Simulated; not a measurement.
# O8Cd4Sn2, PBE: a self-consistent calculation at fixed positions

Program: an electronic-structure code (development build), plane waves with its own PAW datasets. The cell is strained, with displaced atoms. It was generated, and needn't be a real material.

## Input

Lengths are in Å, energies in eV and positions fractional. Keys for the starting density, mixing and convergence are left out.

```yaml
crystal:
  lattice:
    - [5.375036, 0.073466, -0.017175]
    - [0.130983, 9.765979, -0.099458]
    - [-0.009888, -0.032117, 3.089038]
  atoms:
    - { symbol: O, position: [0.382596, 0.310072, 0.000103] }
    - { symbol: O, position: [0.630379, 0.686629, 0.959762] }
    - { symbol: O, position: [0.870882, 0.196178, 0.042573] }
    - { symbol: O, position: [0.119608, 0.810825, 0.01189] }
    - { symbol: Cd, position: [0.037449, 0.327676, 0.541426] }
    - { symbol: Cd, position: [0.918464, 0.67124, 0.484773] }
    - { symbol: Cd, position: [0.554244, 0.180223, 0.523328] }
    - { symbol: Cd, position: [0.450917, 0.829597, 0.531191] }
    - { symbol: Sn, position: [0.002402, 0.999872, 0.981556] }
    - { symbol: Sn, position: [0.495221, 0.501111, 0.00586] }
    - { symbol: O, position: [0.200731, 0.051769, 0.501303] }
    - { symbol: O, position: [0.792851, 0.950147, 0.519813] }
    - { symbol: O, position: [0.709717, 0.440119, 0.492688] }
    - { symbol: O, position: [0.332605, 0.547221, 0.508198] }
kpoints:
  mp_grid: { grid: [4, 2, 6], shift: [0.5, 0.5, 0.5] }
magnetization:
  spin_polarized: false
scf:
  occupations: { method: fermi_dirac }
  lower_state_search: "off"
hamiltonian:
  pseudopotentials: { kind: paw }
  xc: pbe
basis:
  ecutwfc: 420
```

## Result

- Free energy: -49598.8235 eV per cell, -3542.7731 eV per atom (its zero depends on the PAW datasets)
- Energy extrapolated to zero smearing: -49598.8235 eV per cell
- Valence electrons: 156
- k-points at the start of the run: 24
- Spin: not polarised

Electrons near each atom are the smooth valence density's integral over a sphere (radii in Å: O 0.95, Cd 1.40, Sn 1.40). The spheres may overlap, only waves up to 11 Å⁻¹ are summed, and the values aren't ionic charges.

| Atom | Electrons |
|---|---|
| O 1 | 5.75 |
| O 2 | 5.79 |
| O 3 | 5.74 |
| O 4 | 5.73 |
| Cd 5 | 18.91 |
| Cd 6 | 18.80 |
| Cd 7 | 18.87 |
| Cd 8 | 18.80 |
| Sn 9 | 13.50 |
| Sn 10 | 13.84 |
| O 11 | 5.83 |
| O 12 | 5.83 |
| O 13 | 5.83 |
| O 14 | 5.97 |

Long-wave Fourier components of the smooth valence density, as its integral over the cell times exp(-iG·r), in electrons:

| h k l | d, Å | Re | Im |
|---|---|---|---|
| 0 1 0 | 9.762 | -0.97 | -1.17 |
| 1 0 0 | 5.373 | -1.87 | 5.64 |
| 0 2 0 | 4.881 | -15.6 | 1.76 |
| 1 1 0 | 4.762 | 4.20 | -3.72 |
| 1 -1 0 | 4.655 | 6.06 | -1.32 |
| 1 2 0 | 3.662 | 15.4 | -2.82 |
| 1 -2 0 | 3.565 | -14.3 | -4.43 |
| 0 3 0 | 3.254 | 1.14 | 3.19 |
| 0 0 1 | 3.088 | -37.9 | 7.77 |
| 0 1 -1 | 2.962 | -1.31 | -1.36 |
| 0 1 1 | 2.928 | 1.67 | 2.36 |
| 1 3 0 | 2.817 | 54.2 | 1.34 |
| 1 -3 0 | 2.751 | 55.2 | 6.92 |
| 2 0 0 | 2.687 | 39.4 | 5.86 |

This state isn't known to be the ground state.
